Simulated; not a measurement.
# Cl6Al2, PBE0: a self-consistent calculation at fixed positions

Program: an electronic-structure code (development build), plane waves with its own PAW datasets. The cell is strained, with displaced atoms. It was generated, and needn't be a real material.

## Input

Lengths are in Å, energies in eV and positions fractional. Keys for the starting density, mixing and convergence are left out.

```yaml
crystal:
  lattice:
    - [2.866148, 5.022972, 0.110958]
    - [2.960974, -5.07777, -0.026747]
    - [1.813906, -0.096404, -5.682374]
  atoms:
    - { symbol: Cl, position: [0.437724, 0.05348, 0.177007] }
    - { symbol: Cl, position: [0.974793, 0.548212, 0.785015] }
    - { symbol: Cl, position: [0.59312, 0.937622, 0.814365] }
    - { symbol: Cl, position: [0.069598, 0.376557, 0.235239] }
    - { symbol: Cl, position: [0.190677, 0.15555, 0.806945] }
    - { symbol: Cl, position: [0.759902, 0.780193, 0.260155] }
    - { symbol: Al, position: [0.16556, 0.839653, 0.025626] }
    - { symbol: Al, position: [0.791363, 0.127207, 0.047219] }
kpoints:
  mp_grid: { grid: [2, 2, 2], shift: [0, 0, 0] }
magnetization:
  spin_polarized: false
scf:
  occupations: { method: fermi_dirac }
hamiltonian:
  pseudopotentials: { kind: paw }
  xc: pbe0
basis:
  ecutwfc: 420
```

## Result

The hybrid ran on the mesh above. Its free energy and density were then corrected to a 4×4×3 mesh, by adding the change that a PBE run showed between the two meshes.

- Free energy: -7566.4199 eV per cell, -945.8025 eV per atom (its zero depends on the PAW datasets)
- Valence electrons: 48
- k-points at the start of the run: 8
- Spin: not polarised

Electrons near each atom are the smooth valence density's integral over a sphere (radii in Å: Cl 1.28, Al 1.40). The spheres may overlap, only waves up to 11 Å⁻¹ are summed, and the values aren't ionic charges.

| Atom | Electrons |
|---|---|
| Cl 1 | 6.71 |
| Cl 2 | 6.34 |
| Cl 3 | 6.49 |
| Cl 4 | 6.35 |
| Cl 5 | 6.45 |
| Cl 6 | 6.38 |
| Al 7 | 3.27 |
| Al 8 | 3.82 |

Long-wave Fourier components of the smooth valence density, as the integral over the cell of the density times exp(-iG·r), in electrons:

| h k l | d, Å | Re | Im |
|---|---|---|---|
| 0 0 1 | 5.706 | 11.8 | -0.96 |
| 1 -1 0 | 5.048 | -4.62 | 3.14 |
| 0 1 0 | 4.902 | 6.93 | -0.92 |
| 1 0 0 | 4.862 | 4.13 | 0.08 |
| 0 1 1 | 4.338 | 5.44 | -1.31 |
| 1 0 1 | 4.235 | 1.62 | 0.16 |
| 1 -1 -1 | 3.834 | -5.00 | 1.58 |
| 1 -1 1 | 3.730 | -1.34 | -2.09 |
| 1 0 -1 | 3.328 | -2.75 | -2.83 |
| 0 1 -1 | 3.305 | 3.22 | -1.59 |
| 1 -2 0 | 2.894 | 1.55 | -1.33 |
| 2 -1 0 | 2.869 | -1.38 | 0.94 |
| 0 0 2 | 2.853 | -15.2 | 2.85 |
| 1 1 1 | 2.853 | -2.61 | 0.48 |

This state isn't known to be the ground state.
